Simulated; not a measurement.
# Pr2Ir4, PBE: a self-consistent calculation at fixed positions

Program: an electronic-structure code (development build), plane waves with its own PAW datasets. The cell is strained, with displaced atoms. It was generated, and needn't be a real material.

## Input

Lengths are in Å, energies in eV and positions fractional. Keys for the starting density, mixing and convergence are left out.

```yaml
crystal:
  lattice:
    - [-0.058319, 3.692371, 3.747547]
    - [3.744744, -0.057576, 3.746803]
    - [3.810858, 3.757742, -0.12369]
  atoms:
    - { symbol: Pr, position: [0.003699, 0.986894, 0.981051] }
    - { symbol: Pr, position: [0.234771, 0.236215, 0.278659] }
    - { symbol: Ir, position: [0.643238, 0.603242, 0.63711] }
    - { symbol: Ir, position: [0.112628, 0.632243, 0.635768] }
    - { symbol: Ir, position: [0.624785, 0.626449, 0.118494] }
    - { symbol: Ir, position: [0.593953, 0.072233, 0.672427] }
kpoints:
  mp_grid: { grid: [4, 4, 4], shift: [0.5, 0.0, 0.0] }
magnetization:
  spin_polarized: true
scf:
  occupations: { method: fermi_dirac }
hamiltonian:
  pseudopotentials: { kind: paw }
  xc: pbe
basis:
  ecutwfc: 420
```

## Result

- Free energy: -61614.0216 eV per cell, -10269.0036 eV per atom (its zero depends on the PAW datasets)
- Energy extrapolated to zero smearing: -61613.8114 eV per cell
- Valence electrons: 94
- k-points at the start of the run: 32
- Spin: collinear
- Total spin moment of the cell: about 3.7 μB

Electrons near each atom are the smooth valence density's integral over a sphere (radii in Å: Pr 1.40, Ir 1.40). The spheres may overlap, only waves up to 11 Å⁻¹ are summed, and the values aren't ionic charges. The spin moments are the program's own, from other spheres that don't overlap.

| Atom | Electrons | Spin moment, μB |
|---|---|---|
| Pr 1 | 10.65 | 1.87 |
| Pr 2 | 10.59 | 1.91 |
| Ir 3 | 16.25 | -0.10 |
| Ir 4 | 16.18 | -0.10 |
| Ir 5 | 16.20 | -0.10 |
| Ir 6 | 16.30 | -0.10 |

Long-wave Fourier components of the smooth valence density, as the integral over the cell of the density times exp(-iG·r), in electrons:

| h k l | d, Å | Re | Im |
|---|---|---|---|
| 0 0 1 | 4.473 | -6.75 | 15.3 |
| 0 1 0 | 4.372 | -7.46 | 13.4 |
| 1 0 0 | 4.371 | -9.01 | 9.60 |
| 1 1 1 | 4.284 | -7.32 | -10.8 |
| 1 1 0 | 3.806 | -6.17 | -2.58 |
| 0 1 1 | 3.805 | -1.53 | 2.31 |
| 1 0 1 | 3.752 | -4.13 | 1.63 |
| 1 0 -1 | 2.736 | 8.33 | 3.59 |
| 0 1 -1 | 2.716 | 10.8 | -1.70 |
| 1 1 2 | 2.674 | 8.92 | -0.47 |
| 1 -1 0 | 2.670 | 8.99 | -2.43 |
| 1 2 1 | 2.648 | 10.2 | -4.30 |
| 2 1 1 | 2.630 | 8.19 | 6.08 |
| 1 1 -1 | 2.334 | 17.1 | -8.72 |

This state isn't known to be the ground state. An open f shell has many self-consistent states, and a run often ends in a higher one.
